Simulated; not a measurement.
# Ta2O9SrBa3, r2SCAN: a self-consistent calculation at fixed positions

Program: an electronic-structure code (development build), plane waves with its own PAW datasets. The cell is disordered. It was generated, and needn't be a real material.

## Input

Lengths are in Å, energies in eV and positions fractional. Keys for the starting density, mixing and convergence are left out.

```yaml
crystal:
  lattice:
    - [7.623965, 1.624433, -0.337531]
    - [-0.026966, 5.406155, -0.076933]
    - [0.332156, 0.405688, 5.854323]
  atoms:
    - { symbol: Ta, position: [0.540747, 0.836027, 0.044613] }
    - { symbol: Ta, position: [0.052161, 0.659551, 0.805268] }
    - { symbol: O, position: [0.949433, 0.041541, 0.602305] }
    - { symbol: O, position: [0.915132, 0.837123, 0.145968] }
    - { symbol: O, position: [0.316805, 0.302733, 0.195932] }
    - { symbol: O, position: [0.307614, 0.138042, 0.912039] }
    - { symbol: O, position: [0.530969, 0.411512, 0.378321] }
    - { symbol: O, position: [0.3143, 0.65812, 0.954994] }
    - { symbol: Sr, position: [0.234914, 0.751374, 0.351567] }
    - { symbol: Ba, position: [0.708022, 0.816427, 0.512847] }
    - { symbol: O, position: [0.800618, 0.931227, 0.906041] }
    - { symbol: O, position: [0.296119, 0.892217, 0.745939] }
    - { symbol: O, position: [0.948378, 0.313881, 0.715587] }
    - { symbol: Ba, position: [0.912204, 0.302918, 0.215886] }
    - { symbol: Ba, position: [0.5745, 0.338313, 0.808894] }
kpoints:
  mp_grid: { grid: [3, 4, 3], shift: [0.0, 0.5, 0.0] }
magnetization:
  spin_polarized: false
scf:
  occupations: { method: fermi_dirac }
  lower_state_search: "off"
hamiltonian:
  pseudopotentials: { kind: paw }
  xc: r2scan
basis:
  ecutwfc: 500
```

## Result

- Free energy: -46439.2815 eV per cell, -3095.9521 eV per atom (its zero depends on the PAW datasets)
- Energy extrapolated to zero smearing: -46439.1088 eV per cell
- Valence electrons: 120
- k-points at the start of the run: 18
- Spin: not polarised

Electrons near each atom are the smooth valence density's integral over a sphere (radii in Å: Ta 1.40, O 0.95, Sr 1.40, Ba 1.40). The spheres may overlap, only waves up to 11 Å⁻¹ are summed, and the values aren't ionic charges.

| Atom | Electrons |
|---|---|
| Ta 1 | 11.04 |
| Ta 2 | 10.85 |
| O 3 | 5.59 |
| O 4 | 5.62 |
| O 5 | 5.40 |
| O 6 | 5.47 |
| O 7 | 5.49 |
| O 8 | 5.62 |
| Sr 9 | 8.16 |
| Ba 10 | 7.56 |
| O 11 | 5.64 |
| O 12 | 5.51 |
| O 13 | 5.55 |
| Ba 14 | 7.42 |
| Ba 15 | 7.57 |

Long-wave Fourier components of the smooth valence density, as its integral over the cell times exp(-iG·r), in electrons:

| h k l | d, Å | Re | Im |
|---|---|---|---|
| 1 0 0 | 7.638 | 1.64 | -1.69 |
| 0 0 1 | 5.868 | 15.9 | 9.22 |
| 0 1 0 | 5.287 | 6.05 | 14.6 |
| 1 1 0 | 4.829 | 6.23 | 6.82 |
| 1 0 1 | 4.689 | -7.27 | 2.17 |
| 1 0 -1 | 4.618 | -6.57 | -13.8 |
| 0 1 1 | 4.030 | 1.67 | 10.5 |
| 1 -1 0 | 3.985 | -1.12 | 4.29 |
| 1 1 1 | 3.836 | -11.7 | 4.05 |
| 0 1 -1 | 3.833 | 5.53 | 1.00 |
| 2 0 0 | 3.819 | 5.46 | 12.5 |
| 1 1 -1 | 3.631 | -12.0 | 2.62 |
| 2 1 0 | 3.445 | -0.13 | 1.26 |
| 1 -1 -1 | 3.343 | -7.52 | 12.7 |

This state isn't known to be the ground state.
